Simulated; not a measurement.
# Au2K2Bi2, a composed functional: a self-consistent calculation at fixed positions

Program: an electronic-structure code (development build), plane waves with its own PAW datasets. The cell is a known structure type with other elements put in, then strained and with its atoms displaced. It was generated, and needn't be a real material.

## Input

Lengths are in Å, energies in eV and positions fractional. Keys for the starting density, mixing and convergence are left out.

```yaml
crystal:
  lattice:
    - [2.385283, 4.131275, -0.010355]
    - [-2.341851, 4.106199, 0.051993]
    - [-0.13076, 0.050418, 9.574602]
  atoms:
    - { symbol: Au, position: [0.336712, 0.360398, 0.253038] }
    - { symbol: Au, position: [0.653851, 0.661852, 0.740859] }
    - { symbol: K, position: [0.040688, 0.003536, 0.991886] }
    - { symbol: K, position: [0.010357, 0.967419, 0.479712] }
    - { symbol: Bi, position: [0.300752, 0.314849, 0.737593] }
    - { symbol: Bi, position: [0.632731, 0.654282, 0.251669] }
kpoints:
  mp_grid: { grid: [5, 5, 2], shift: [0.0, 0.0, 0.0] }
magnetization:
  spin_polarized: false
scf:
  occupations: { method: fermi_dirac }
  lower_state_search: "off"
hamiltonian:
  pseudopotentials: { kind: paw }
  xc: { exchange: { b88: 0.3, rpw86: 0.7 }, correlation: pbe }
basis:
  ecutwfc: 420
```

## Result

- Free energy: -54478.7763 eV per cell, -9079.7960 eV per atom (its zero depends on the PAW datasets)
- Energy extrapolated to zero smearing: -54478.7159 eV per cell
- Valence electrons: 86
- k-points at the start of the run: 26
- Spin: not polarised

Electrons near each atom are the smooth valence density's integral over a sphere (radii in Å: Au 1.40, K 1.40, Bi 1.40). The spheres may overlap, only waves up to 11 Å⁻¹ are summed, and the values aren't ionic charges.

| Atom | Electrons |
|---|---|
| Au 1 | 17.96 |
| Au 2 | 17.88 |
| K 3 | 7.86 |
| K 4 | 7.87 |
| Bi 5 | 12.95 |
| Bi 6 | 13.03 |

Long-wave Fourier components of the smooth valence density, as its integral over the cell times exp(-iG·r), in electrons:

| h k l | d, Å | Re | Im |
|---|---|---|---|
| 0 0 1 | 9.572 | -2.56 | -0.70 |
| 0 0 2 | 4.786 | -40.1 | -0.28 |
| 1 1 0 | 4.118 | -8.41 | -3.63 |
| 1 0 0 | 4.118 | -13.6 | -4.64 |
| 0 1 0 | 4.080 | -14.4 | 1.38 |
| 1 0 -1 | 3.808 | 7.52 | -3.30 |
| 1 1 1 | 3.798 | 10.9 | -8.96 |
| 0 1 1 | 3.792 | -4.17 | 1.62 |
| 1 1 -1 | 3.769 | -9.18 | 4.11 |
| 1 0 1 | 3.758 | -6.00 | 1.45 |
| 0 1 -1 | 3.715 | 6.38 | -3.97 |
| 0 0 3 | 3.191 | 5.31 | -0.79 |
| 1 0 -2 | 3.150 | 31.0 | -2.26 |
| 0 1 2 | 3.149 | 32.2 | 3.32 |

This state isn't known to be the ground state.
